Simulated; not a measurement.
# Bi4S4Br4As, PBE: a self-consistent calculation at fixed positions

Program: an electronic-structure code (development build), plane waves with its own PAW datasets. The cell is a crystal's, with a point defect. It was generated, and needn't be a real material.

## Input

Lengths are in Å, energies in eV and positions fractional. Keys for the starting density, mixing and convergence are left out.

```yaml
crystal:
  lattice:
    - [8.119375, 0.191495, 0.0391]
    - [0.231609, 10.029585, -0.184295]
    - [0.01955, -0.076188, 3.907118]
  atoms:
    - { symbol: Bi, position: [0.131057, 0.135037, 0.250578] }
    - { symbol: Bi, position: [0.868414, 0.858426, 0.764081] }
    - { symbol: Bi, position: [0.639039, 0.363896, 0.245966] }
    - { symbol: Bi, position: [0.368225, 0.638857, 0.762229] }
    - { symbol: S, position: [0.806967, 0.030406, 0.233633] }
    - { symbol: S, position: [0.205003, 0.967402, 0.785893] }
    - { symbol: S, position: [0.314636, 0.438019, 0.242172] }
    - { symbol: S, position: [0.701572, 0.545982, 0.730005] }
    - { symbol: Br, position: [0.491105, 0.802411, 0.256631] }
    - { symbol: Br, position: [0.516162, 0.182572, 0.729148] }
    - { symbol: Br, position: [0.975872, 0.675976, 0.308013] }
    - { symbol: Br, position: [0.022686, 0.314281, 0.740651] }
    - { symbol: As, position: [0.183388, 0.8651, 0.205014] }
kpoints:
  mp_grid: { grid: [3, 2, 5], shift: [0.5, 0.5, 0.5] }
magnetization:
  spin_polarized: true
scf:
  occupations: { method: gaussian, width: 0.0214 }
hamiltonian:
  pseudopotentials: { kind: paw }
  xc: pbe
basis:
  ecutwfc: 420
```

## Result

- Free energy: -69181.5014 eV per cell, -5321.6540 eV per atom (its zero depends on the PAW datasets)
- Energy extrapolated to zero smearing: -69181.5000 eV per cell
- Valence electrons: 127
- k-points at the start of the run: 15
- Spin: collinear, with every site's spin moment under 0.01 μB

Electrons near each atom are the smooth valence density's integral over a sphere (radii in Å: Bi 1.40, S 1.32, Br 1.40, As 1.40). The spheres may overlap, only waves up to 11 Å⁻¹ are summed, and the values aren't ionic charges.

| Atom | Electrons |
|---|---|
| Bi 1 | 12.84 |
| Bi 2 | 12.82 |
| Bi 3 | 12.66 |
| Bi 4 | 12.69 |
| S 5 | 5.28 |
| S 6 | 5.87 |
| S 7 | 5.18 |
| S 8 | 5.23 |
| Br 9 | 6.18 |
| Br 10 | 6.08 |
| Br 11 | 6.20 |
| Br 12 | 6.12 |
| As 13 | 14.64 |

Long-wave Fourier components of the smooth valence density, as its integral over the cell times exp(-iG·r), in electrons:

| h k l | d, Å | Re | Im |
|---|---|---|---|
| 0 1 0 | 10.016 | 9.10 | 10.8 |
| 1 0 0 | 8.112 | 5.76 | -11.9 |
| 1 1 0 | 6.454 | 30.4 | -5.19 |
| 1 -1 0 | 6.164 | 15.2 | -12.8 |
| 0 2 0 | 5.008 | -7.59 | 12.1 |
| 1 2 0 | 4.354 | -10.6 | 6.35 |
| 1 -2 0 | 4.175 | 10.6 | -3.36 |
| 2 0 0 | 4.056 | -7.31 | -7.86 |
| 0 0 1 | 3.905 | 3.60 | -11.0 |
| 2 1 0 | 3.823 | -29.1 | -11.3 |
| 2 -1 0 | 3.700 | 18.0 | -1.02 |
| 0 1 -1 | 3.686 | 14.0 | 9.72 |
| 0 1 1 | 3.592 | -6.31 | -4.47 |
| 1 0 1 | 3.534 | -8.27 | -8.11 |

This state isn't known to be the ground state.
